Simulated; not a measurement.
# Sr2Fe2N4, PBEsol: a self-consistent calculation at fixed positions

Program: an electronic-structure code (development build), plane waves with its own PAW datasets. The cell is a known structure type with other elements put in, at an estimated volume. It was generated, and needn't be a real material.

## Input

Lengths are in Å, energies in eV and positions fractional. Keys for the starting density, mixing and convergence are left out.

```yaml
crystal:
  lattice:
    - [3.99624533, 0.0, 3.47931622]
    - [0.0, 3.99624533, 0.0]
    - [3.99624533, 0.0, -3.47931622]
  atoms:
    - { symbol: Sr, position: [0.0, 0.5, 0.5] }
    - { symbol: Sr, position: [0.5, 0.5, 0.0] }
    - { symbol: Fe, position: [0.0, 0.0, 0.0] }
    - { symbol: Fe, position: [0.5, 0.0, 0.5] }
    - { symbol: "N", position: [0.25, 0.0, 0.25] }
    - { symbol: "N", position: [0.75, 0.0, 0.75] }
    - { symbol: "N", position: [0.0, 0.5, 0.0] }
    - { symbol: "N", position: [0.5, 0.5, 0.5] }
kpoints:
  mp_grid: { grid: [4, 5, 4], shift: [0.5, 0.0, 0.5] }
magnetization:
  spin_polarized: false
scf:
  occupations: { method: fermi_dirac }
hamiltonian:
  pseudopotentials: { kind: paw }
  xc: pbesol
basis:
  ecutwfc: 420
```

## Result

- Free energy: -17396.7585 eV per cell, -2174.5948 eV per atom (its zero depends on the PAW datasets)
- Energy extrapolated to zero smearing: -17396.5991 eV per cell
- Valence electrons: 72
- k-points at the start of the run: 18
- Spin: not polarised

Electrons near each atom are the smooth valence density's integral over a sphere (radii in Å: Sr 1.40, Fe 1.40, N 1.02). The spheres may overlap, only waves up to 11 Å⁻¹ are summed, and the values aren't ionic charges.

| Atom | Electrons |
|---|---|
| Sr 1 | 8.20 |
| Sr 2 | 8.20 |
| Fe 3 | 16.00 |
| Fe 4 | 16.00 |
| N 5 | 4.66 |
| N 6 | 4.66 |
| N 7 | 4.66 |
| N 8 | 4.66 |

Long-wave Fourier components of the smooth valence density, as its integral over the cell times exp(-iG·r), in electrons:

| h k l | d, Å | Re | Im |
|---|---|---|---|
| 0 1 0 | 3.996 | 13.5 | 0.00 |
| 1 0 1 | 3.996 | 13.5 | 0.00 |
| 1 0 -1 | 3.479 | 28.4 | 0.00 |
| 1 1 1 | 2.826 | 17.8 | 0.00 |
| 1 -1 1 | 2.826 | 17.8 | 0.00 |
| 0 0 2 | 2.624 | 28.6 | 0.00 |
| 1 1 -1 | 2.624 | 28.6 | 0.00 |
| 1 -1 -1 | 2.624 | 28.6 | 0.00 |
| 2 0 0 | 2.624 | 28.6 | 0.00 |
| 0 1 2 | 2.193 | 3.12 | 0.00 |
| 0 1 -2 | 2.193 | 3.12 | 0.00 |
| 2 1 0 | 2.193 | 3.12 | 0.00 |
| 2 -1 0 | 2.193 | 3.12 | 0.00 |
| 0 2 0 | 1.998 | 29.2 | 0.00 |

This state isn't known to be the ground state.
